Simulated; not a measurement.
# Te4Os4, LDA: a self-consistent calculation at fixed positions

Program: an electronic-structure code (development build), plane waves with its own PAW datasets. The cell is a known structure type with other elements put in, at an estimated volume. It was generated, and needn't be a real material.

## Input

Lengths are in Å, energies in eV and positions fractional. Keys for the starting density, mixing and convergence are left out.

```yaml
crystal:
  lattice:
    - [7.29197732, 0.0, 0.0]
    - [0.0, 3.72150807, 0.0]
    - [0.0, 0.0, 6.84991037]
  atoms:
    - { symbol: Te, position: [0.70906, 0.25, 0.42623] }
    - { symbol: Te, position: [0.79094, 0.75, 0.92623] }
    - { symbol: Te, position: [0.20906, 0.25, 0.07377] }
    - { symbol: Te, position: [0.29094, 0.75, 0.57377] }
    - { symbol: Os, position: [0.00829, 0.25, 0.69123] }
    - { symbol: Os, position: [0.49171, 0.75, 0.19123] }
    - { symbol: Os, position: [0.50829, 0.25, 0.80877] }
    - { symbol: Os, position: [0.99171, 0.75, 0.30877] }
kpoints:
  mp_grid: { grid: [3, 5, 3], shift: [0.5, 0.5, 0.5] }
magnetization:
  spin_polarized: false
scf:
  occupations: { method: fermi_dirac }
  lower_state_search: "off"
hamiltonian:
  pseudopotentials: { kind: paw }
  xc: lda
basis:
  ecutwfc: 420
```

## Result

- Free energy: -71773.2131 eV per cell, -8971.6516 eV per atom (its zero depends on the PAW datasets)
- Energy extrapolated to zero smearing: -71773.0183 eV per cell
- Valence electrons: 128
- k-points at the start of the run: 12
- Spin: not polarised

Electrons near each atom are the smooth valence density's integral over a sphere (radii in Å: Te 1.40, Os 1.40). The spheres may overlap, only waves up to 11 Å⁻¹ are summed, and the values aren't ionic charges.

| Atom | Electrons |
|---|---|
| Te 1 | 14.05 |
| Te 2 | 14.05 |
| Te 3 | 14.05 |
| Te 4 | 14.05 |
| Os 5 | 14.53 |
| Os 6 | 14.53 |
| Os 7 | 14.53 |
| Os 8 | 14.53 |

Long-wave Fourier components of the smooth valence density, as its integral over the cell times exp(-iG·r), in electrons:

| h k l | d, Å | Re | Im |
|---|---|---|---|
| 1 0 1 | 4.993 | -6.92 | 0.00 |
| 1 0 -1 | 4.993 | -6.92 | 0.00 |
| 2 0 0 | 3.646 | 5.27 | 0.00 |
| 0 0 2 | 3.425 | -5.45 | 0.00 |
| 0 1 1 | 3.270 | 18.9 | 0.00 |
| 0 1 -1 | 3.270 | -18.9 | 0.00 |
| 2 0 1 | 3.219 | -4.92 | 0.00 |
| 2 0 -1 | 3.219 | 4.92 | 0.00 |
| 1 0 2 | 3.100 | -31.0 | 0.00 |
| 1 0 -2 | 3.100 | 31.0 | 0.00 |
| 1 1 1 | 2.984 | -31.4 | 0.00 |
| 1 1 -1 | 2.984 | -31.4 | 0.00 |
| 1 -1 1 | 2.984 | 31.4 | 0.00 |
| 1 -1 -1 | 2.984 | 31.4 | 0.00 |

This state isn't known to be the ground state.
